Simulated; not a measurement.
# ZrSc2Cl6, a composed functional: a self-consistent calculation at fixed positions

Program: an electronic-structure code (development build), plane waves with its own PAW datasets. The cell is a known structure type with other elements put in, at an estimated volume. It was generated, and needn't be a real material.

## Input

Lengths are in Å, energies in eV and positions fractional. Keys for the starting density, mixing and convergence are left out.

```yaml
crystal:
  lattice:
    - [0.0, 4.69121, 4.69121]
    - [4.69121, 0.0, 4.69121]
    - [4.69121, 4.69121, 0.0]
  atoms:
    - { symbol: Zr, position: [0.0, 0.0, 0.0] }
    - { symbol: Sc, position: [0.25, 0.25, 0.25] }
    - { symbol: Sc, position: [0.75, 0.75, 0.75] }
    - { symbol: Cl, position: [0.77, 0.23, 0.23] }
    - { symbol: Cl, position: [0.23, 0.77, 0.23] }
    - { symbol: Cl, position: [0.23, 0.77, 0.77] }
    - { symbol: Cl, position: [0.77, 0.23, 0.77] }
    - { symbol: Cl, position: [0.23, 0.23, 0.77] }
    - { symbol: Cl, position: [0.77, 0.77, 0.23] }
kpoints:
  mp_grid: { grid: [4, 4, 4], shift: [0.0, 0.0, 0.0] }
magnetization:
  spin_polarized: false
scf:
  occupations: { method: fermi_dirac }
  lower_state_search: "off"
hamiltonian:
  pseudopotentials: { kind: paw }
  xc: { exchange: rpbe, correlation: pbe }
basis:
  ecutwfc: 420
```

## Result

- Free energy: -14973.3191 eV per cell, -1663.7021 eV per atom (its zero depends on the PAW datasets)
- Energy extrapolated to zero smearing: -14973.0926 eV per cell
- Valence electrons: 76
- k-points at the start of the run: 8
- Spin: not polarised

Electrons near each atom are the smooth valence density's integral over a sphere (radii in Å: Zr 1.40, Sc 1.40, Cl 1.28). The spheres may overlap, only waves up to 11 Å⁻¹ are summed, and the values aren't ionic charges.

| Atom | Electrons |
|---|---|
| Zr 1 | 11.74 |
| Sc 2 | 9.23 |
| Sc 3 | 9.23 |
| Cl 4 | 6.46 |
| Cl 5 | 6.46 |
| Cl 6 | 6.46 |
| Cl 7 | 6.46 |
| Cl 8 | 6.46 |
| Cl 9 | 6.46 |

Long-wave Fourier components of the smooth valence density, as its integral over the cell times exp(-iG·r), in electrons:

| h k l | d, Å | Re | Im |
|---|---|---|---|
| 0 0 1 | 5.417 | 13.6 | 0.00 |
| 0 1 0 | 5.417 | 13.6 | 0.00 |
| 1 0 0 | 5.417 | 13.6 | 0.00 |
| 1 1 1 | 5.417 | 13.6 | 0.00 |
| 0 1 1 | 4.691 | 3.22 | 0.00 |
| 1 0 1 | 4.691 | 3.22 | 0.00 |
| 1 1 0 | 4.691 | 3.22 | 0.00 |
| 0 1 -1 | 3.317 | 12.8 | 0.00 |
| 1 0 -1 | 3.317 | 12.8 | 0.00 |
| 1 1 2 | 3.317 | 12.8 | 0.00 |
| 1 -1 0 | 3.317 | 12.8 | 0.00 |
| 1 2 1 | 3.317 | 12.8 | 0.00 |
| 2 1 1 | 3.317 | 12.8 | 0.00 |
| 0 1 2 | 2.829 | 4.85 | 0.00 |

This state isn't known to be the ground state.
